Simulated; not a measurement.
# Pb2Sr2, r2SCAN: a self-consistent calculation at fixed positions

Program: an electronic-structure code (development build), plane waves with its own PAW datasets. The cell is disordered. It was generated, and needn't be a real material.

## Input

Lengths are in Å, energies in eV and positions fractional. Keys for the starting density, mixing and convergence are left out.

```yaml
crystal:
  lattice:
    - [4.92734, 0.215649, -0.579839]
    - [-0.095717, 5.127236, 0.349503]
    - [0.966271, -0.08007, 5.777738]
  atoms:
    - { symbol: Pb, position: [0.203541, 0.037955, 0.553404] }
    - { symbol: Pb, position: [0.685, 0.432149, 0.381754] }
    - { symbol: Sr, position: [0.180613, 0.529374, 0.977323] }
    - { symbol: Sr, position: [0.682186, 0.031413, 0.940599] }
kpoints:
  mp_grid: { grid: [4, 4, 3], shift: [0.5, 0.0, 0.5] }
magnetization:
  spin_polarized: false
scf:
  occupations: { method: fermi_dirac }
  lower_state_search: "off"
hamiltonian:
  pseudopotentials: { kind: paw }
  xc: r2scan
basis:
  ecutwfc: 500
```

## Result

- Free energy: -30952.9666 eV per cell, -7738.2417 eV per atom (its zero depends on the PAW datasets)
- Energy extrapolated to zero smearing: -30952.9309 eV per cell
- Valence electrons: 48
- k-points at the start of the run: 24
- Spin: not polarised

Electrons near each atom are the smooth valence density's integral over a sphere (radii in Å: Pb 1.40, Sr 1.40). The spheres may overlap, only waves up to 11 Å⁻¹ are summed, and the values aren't ionic charges.

| Atom | Electrons |
|---|---|
| Pb 1 | 12.04 |
| Pb 2 | 12.04 |
| Sr 3 | 8.03 |
| Sr 4 | 8.04 |

Long-wave Fourier components of the smooth valence density, as its integral over the cell times exp(-iG·r), in electrons:

| h k l | d, Å | Re | Im |
|---|---|---|---|
| 0 0 1 | 5.845 | -4.94 | -0.16 |
| 0 1 0 | 5.133 | 0.66 | -7.31 |
| 1 0 0 | 4.960 | -1.13 | -0.40 |
| 0 1 1 | 3.955 | -4.36 | 15.2 |
| 1 0 1 | 3.873 | 8.02 | 4.73 |
| 0 1 -1 | 3.765 | -1.02 | -5.12 |
| 1 0 -1 | 3.697 | -7.02 | -0.99 |
| 1 1 0 | 3.593 | 4.47 | -4.23 |
| 1 -1 0 | 3.541 | -2.01 | -7.59 |
| 1 1 1 | 3.159 | -10.3 | 15.9 |
| 1 -1 -1 | 3.029 | -3.81 | 18.9 |
| 1 -1 1 | 3.028 | -13.5 | 18.9 |
| 1 1 -1 | 2.971 | -3.31 | 23.1 |
| 0 0 2 | 2.922 | 13.7 | 6.93 |

This state isn't known to be the ground state.
